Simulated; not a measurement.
# NbF6Li2, r2SCAN +U: a self-consistent calculation at fixed positions

Program: an electronic-structure code (development build), plane waves with its own PAW datasets. The cell is strained, with displaced atoms. It was generated, and needn't be a real material.

## Input

Lengths are in Å, energies in eV and positions fractional. Keys for the starting density, mixing and convergence are left out.

```yaml
crystal:
  lattice:
    - [2.49033, 4.544912, 0.018915]
    - [-2.40633, 4.496414, -0.061451]
    - [0.07476, -0.022845, 4.795964]
  atoms:
    - { symbol: Nb, position: [0.997679, 0.006604, 0.001914], spin: 1.0 }
    - { symbol: F, position: [0.329281, 0.672518, 0.266727], spin: 0.0 }
    - { symbol: F, position: [0.003097, 0.329383, 0.260981], spin: 0.0 }
    - { symbol: F, position: [0.670869, 0.000975, 0.252575], spin: 0.0 }
    - { symbol: F, position: [0.004681, 0.683911, 0.744937], spin: 0.0 }
    - { symbol: F, position: [0.677228, 0.332689, 0.734831], spin: 0.0 }
    - { symbol: F, position: [0.334662, 0.987829, 0.730269], spin: 0.0 }
    - { symbol: Li, position: [0.332914, 0.330708, 0.496855], spin: 0.0 }
    - { symbol: Li, position: [0.656815, 0.680373, 0.500708], spin: 0.0 }
kpoints:
  mp_grid: { grid: [4, 4, 4], shift: [0.0, 0.0, 0.0] }
magnetization:
  spin_polarized: true
scf:
  occupations: { method: gaussian, width: 0.0753 }
  lower_state_search: "off"
hamiltonian:
  pseudopotentials: { kind: paw }
  xc: r2scan
  hubbard:
    projectors: all-electron-ortho-atomic
    sites: [{ species: Nb, l: d, u_eff: 3.09 }]
basis:
  ecutwfc: 500
```

## Result

- Free energy: -9841.6515 eV per cell, -1093.5168 eV per atom (its zero depends on the PAW datasets)
- Energy extrapolated to zero smearing: -9841.6515 eV per cell
- Valence electrons: 61
- k-points at the start of the run: 36
- Spin: collinear
- Total spin moment of the cell: about 1.0 μB

Electrons near each atom are the smooth valence density's integral over a sphere (radii in Å: Nb 1.40, F 0.96, Li 1.40). The spheres may overlap, only waves up to 11 Å⁻¹ are summed, and the values aren't ionic charges. The spin moments are the program's own, from other spheres that don't overlap.

| Atom | Electrons | Spin moment, μB |
|---|---|---|
| Nb 1 | 11.11 | 0.53 |
| F 2 | 6.74 | 0.01 |
| F 3 | 6.75 | 0.00 |
| F 4 | 6.75 | 0.01 |
| F 5 | 6.76 | 0.00 |
| F 6 | 6.75 | 0.01 |
| F 7 | 6.75 | 0.01 |
| Li 8 | 3.23 | 0.00 |
| Li 9 | 3.41 | 0.00 |

Eigenvalues of the Hubbard occupation matrices (spin up; spin down):

- Nb 1 4d: 0.15 0.16 0.24 0.26 0.97; 0.11 0.14 0.15 0.23 0.24

Long-wave Fourier components of the smooth valence density, as its integral over the cell times exp(-iG·r), in electrons:

| h k l | d, Å | Re | Im |
|---|---|---|---|
| 0 0 1 | 4.794 | 1.93 | -0.17 |
| 1 1 0 | 4.520 | 8.06 | -0.45 |
| 1 0 0 | 4.339 | 7.00 | -0.04 |
| 0 1 0 | 4.269 | 7.64 | 0.50 |
| 1 1 -1 | 3.305 | 8.27 | -0.21 |
| 1 1 1 | 3.272 | 8.85 | 1.40 |
| 1 0 1 | 3.256 | 9.28 | 0.75 |
| 0 1 -1 | 3.241 | 9.47 | -0.43 |
| 1 0 -1 | 3.180 | 9.30 | 0.76 |
| 0 1 1 | 3.138 | 7.72 | -0.13 |
| 2 1 0 | 2.588 | -5.31 | 0.68 |
| 1 2 0 | 2.544 | -6.46 | 0.22 |
| 1 -1 0 | 2.447 | -6.38 | 0.73 |
| 0 0 2 | 2.397 | -19.8 | -0.64 |

This state isn't known to be the ground state.
